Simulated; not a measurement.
# Mn2Sb2S4Br2, a composed functional: a self-consistent calculation at fixed positions

Program: an electronic-structure code (development build), plane waves with its own PAW datasets. The cell is strained, with displaced atoms. It was generated, and needn't be a real material.

## Input

Lengths are in Å, energies in eV and positions fractional. Keys for the starting density, mixing and convergence are left out.

```yaml
crystal:
  lattice:
    - [-0.035247, 3.947848, 0.018292]
    - [6.197102, -2.031903, -0.161388]
    - [0.393515, -0.047054, -9.389777]
  atoms:
    - { symbol: Mn, position: [0.999246, 0.025918, 0.508654] }
    - { symbol: Sb, position: [0.307919, 0.586719, 0.784934] }
    - { symbol: Sb, position: [0.744024, 0.401172, 0.208981] }
    - { symbol: S, position: [0.991296, 0.847232, 0.733463] }
    - { symbol: S, position: [0.091766, 0.242677, 0.250009] }
    - { symbol: Br, position: [0.374945, 0.725471, 0.449407] }
    - { symbol: Br, position: [0.556598, 0.257663, 0.585979] }
    - { symbol: S, position: [0.344961, 0.723949, 0.042406] }
    - { symbol: S, position: [0.648579, 0.293223, 0.942682] }
    - { symbol: Mn, position: [0.992819, 0.99214, 0.994715] }
kpoints:
  mp_grid: { grid: [5, 3, 2], shift: [0.0, 0.0, 0.5] }
magnetization:
  spin_polarized: false
scf:
  occupations: { method: fermi_dirac }
  lower_state_search: "off"
hamiltonian:
  pseudopotentials: { kind: paw }
  xc: { exchange: rpbe, correlation: lda }
basis:
  ecutwfc: 420
```

## Result

- Free energy: -30307.1855 eV per cell, -3030.7185 eV per atom (its zero depends on the PAW datasets)
- Energy extrapolated to zero smearing: -30306.9459 eV per cell
- Valence electrons: 98
- k-points at the start of the run: 15
- Spin: not polarised

Electrons near each atom are the smooth valence density's integral over a sphere (radii in Å: Mn 1.40, Sb 1.40, S 1.32, Br 1.40). The spheres may overlap, only waves up to 11 Å⁻¹ are summed, and the values aren't ionic charges.

| Atom | Electrons |
|---|---|
| Mn 1 | 14.24 |
| Sb 2 | 12.94 |
| Sb 3 | 13.49 |
| S 4 | 5.45 |
| S 5 | 5.91 |
| Br 6 | 6.10 |
| Br 7 | 6.19 |
| S 8 | 5.30 |
| S 9 | 5.29 |
| Mn 10 | 13.94 |

Long-wave Fourier components of the smooth valence density, as its integral over the cell times exp(-iG·r), in electrons:

| h k l | d, Å | Re | Im |
|---|---|---|---|
| 0 0 1 | 9.377 | 4.97 | 3.13 |
| 0 1 0 | 6.167 | 5.25 | -3.11 |
| 0 1 1 | 5.317 | -19.9 | 4.65 |
| 0 1 -1 | 5.002 | 8.08 | -1.18 |
| 0 0 2 | 4.689 | 9.40 | -2.94 |
| 0 1 2 | 3.858 | 28.0 | 0.57 |
| 1 -1 0 | 3.779 | 11.6 | 2.59 |
| 1 0 0 | 3.740 | 15.1 | -1.98 |
| 0 1 -2 | 3.619 | 40.3 | 2.46 |
| 1 -1 -1 | 3.541 | 4.84 | -6.41 |
| 1 0 1 | 3.488 | 14.0 | -0.55 |
| 1 -1 1 | 3.471 | -11.0 | 2.90 |
| 1 0 -1 | 3.460 | -12.8 | 4.88 |
| 0 0 3 | 3.126 | -9.27 | 3.45 |

This state isn't known to be the ground state.
